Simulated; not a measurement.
# K2CoCl4, a composed functional: a self-consistent calculation at fixed positions

Program: an electronic-structure code (development build), plane waves with its own PAW datasets. The cell is a known structure type with other elements put in, then strained and with its atoms displaced. It was generated, and needn't be a real material.

## Input

Lengths are in Å, energies in eV and positions fractional. Keys for the starting density, mixing and convergence are left out.

```yaml
crystal:
  lattice:
    - [-0.003796, 4.650526, 0.123151]
    - [4.511343, -0.003796, 0.021913]
    - [2.21804, 2.122543, -7.061209]
  atoms:
    - { symbol: K, position: [0.38135, 0.374977, 0.28179] }
    - { symbol: K, position: [0.607118, 0.669091, 0.695083] }
    - { symbol: Co, position: [0.954899, 0.932835, 0.010634] }
    - { symbol: Cl, position: [0.489033, 0.044418, 0.978734] }
    - { symbol: Cl, position: [0.030714, 0.484096, 0.992238] }
    - { symbol: Cl, position: [0.14952, 0.204821, 0.690559] }
    - { symbol: Cl, position: [0.864319, 0.857218, 0.30212] }
kpoints:
  mp_grid: { grid: [4, 4, 3], shift: [0.5, 0.0, 0.0] }
magnetization:
  spin_polarized: false
scf:
  occupations: { method: fermi_dirac }
  lower_state_search: "off"
hamiltonian:
  pseudopotentials: { kind: paw }
  xc: { exchange: pbe, correlation: pbe }
basis:
  ecutwfc: 420
```

## Result

- Free energy: -12527.4548 eV per cell, -1789.6364 eV per atom (its zero depends on the PAW datasets)
- Energy extrapolated to zero smearing: -12527.4158 eV per cell
- Valence electrons: 63
- k-points at the start of the run: 24
- Spin: not polarised

Electrons near each atom are the smooth valence density's integral over a sphere (radii in Å: K 1.40, Co 1.39, Cl 1.28). The spheres may overlap, only waves up to 11 Å⁻¹ are summed, and the values aren't ionic charges.

| Atom | Electrons |
|---|---|
| K 1 | 7.87 |
| K 2 | 7.89 |
| Co 3 | 17.09 |
| Cl 4 | 6.32 |
| Cl 5 | 6.42 |
| Cl 6 | 6.28 |
| Cl 7 | 6.37 |

Long-wave Fourier components of the smooth valence density, as its integral over the cell times exp(-iG·r), in electrons:

| h k l | d, Å | Re | Im |
|---|---|---|---|
| 0 0 1 | 7.126 | 19.8 | -0.31 |
| 1 0 0 | 4.489 | 10.3 | 2.08 |
| 1 0 1 | 4.347 | 13.9 | 0.66 |
| 0 1 0 | 4.313 | 9.77 | 4.20 |
| 0 1 1 | 4.289 | 12.4 | 2.93 |
| 0 0 2 | 3.563 | 5.35 | -2.06 |
| 1 0 -1 | 3.416 | 13.8 | 4.08 |
| 0 1 -1 | 3.288 | 13.4 | 4.01 |
| 0 1 2 | 3.255 | 15.3 | 4.05 |
| 1 -1 0 | 3.240 | 23.4 | 0.97 |
| 1 0 2 | 3.234 | 15.8 | 2.17 |
| 1 1 1 | 3.233 | 20.8 | 6.34 |
| 1 1 0 | 2.995 | -0.89 | 9.95 |
| 1 -1 -1 | 2.984 | 4.06 | -0.66 |

This state isn't known to be the ground state.
